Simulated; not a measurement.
# W4C4, PBE: a self-consistent calculation at fixed positions

Program: an electronic-structure code (development build), plane waves with its own PAW datasets. The cell is strained, with displaced atoms. It was generated, and needn't be a real material.

## Input

Lengths are in Å, energies in eV and positions fractional. Keys for the starting density, mixing and convergence are left out.

```yaml
crystal:
  lattice:
    - [4.574201, 2.389423, -2.854634]
    - [-1.581496, 2.391163, 2.76907]
    - [1.476182, -2.426935, 2.746893]
  atoms:
    - { symbol: W, position: [0.998648, 0.990467, 0.013435] }
    - { symbol: W, position: [0.00218, 0.520949, 0.470579] }
    - { symbol: W, position: [0.494041, 0.508706, 0.995754] }
    - { symbol: W, position: [0.507564, 0.007076, 0.518033] }
    - { symbol: C, position: [0.341967, 0.44439, 0.404161] }
    - { symbol: C, position: [0.349104, 0.932158, 0.910637] }
    - { symbol: C, position: [0.825835, 0.928916, 0.423133] }
    - { symbol: C, position: [0.825942, 0.411184, 0.893209] }
kpoints:
  mp_grid: { grid: [4, 5, 5], shift: [0.5, 0.0, 0.5] }
magnetization:
  spin_polarized: false
scf:
  occupations: { method: cold, width: 0.0642 }
  lower_state_search: "off"
hamiltonian:
  pseudopotentials: { kind: paw }
  xc: pbe
basis:
  ecutwfc: 420
```

## Result

- Free energy: -42542.2292 eV per cell, -5317.7786 eV per atom (its zero depends on the PAW datasets)
- Energy extrapolated to zero smearing: -42542.2292 eV per cell
- Valence electrons: 72
- k-points at the start of the run: 50
- Spin: not polarised

Electrons near each atom are the smooth valence density's integral over a sphere (radii in Å: W 1.40, C 1.06). The spheres may overlap, only waves up to 11 Å⁻¹ are summed, and the values aren't ionic charges.

| Atom | Electrons |
|---|---|
| W 1 | 13.10 |
| W 2 | 13.11 |
| W 3 | 13.23 |
| W 4 | 13.39 |
| C 5 | 4.24 |
| C 6 | 4.22 |
| C 7 | 4.18 |
| C 8 | 4.23 |

Long-wave Fourier components of the smooth valence density, as its integral over the cell times exp(-iG·r), in electrons:

| h k l | d, Å | Re | Im |
|---|---|---|---|
| 1 0 0 | 5.086 | -0.70 | 0.48 |
| 1 -1 0 | 3.809 | -0.37 | -0.11 |
| 0 0 1 | 3.717 | -0.06 | -0.81 |
| 1 0 -1 | 3.644 | 0.37 | 2.64 |
| 0 1 0 | 3.596 | 0.12 | 1.72 |
| 0 1 -1 | 2.844 | -0.47 | -1.64 |
| 1 -1 -1 | 2.756 | 17.8 | 0.89 |
| 2 -1 0 | 2.693 | 0.19 | -2.17 |
| 1 0 1 | 2.611 | -0.57 | -2.96 |
| 1 -1 1 | 2.574 | 20.6 | -6.26 |
| 2 0 0 | 2.543 | 20.0 | 6.59 |
| 2 0 -1 | 2.535 | 0.55 | 2.04 |
| 1 1 0 | 2.476 | 0.33 | 1.64 |
| 2 -1 -1 | 2.463 | 0.48 | -1.39 |

This state isn't known to be the ground state.
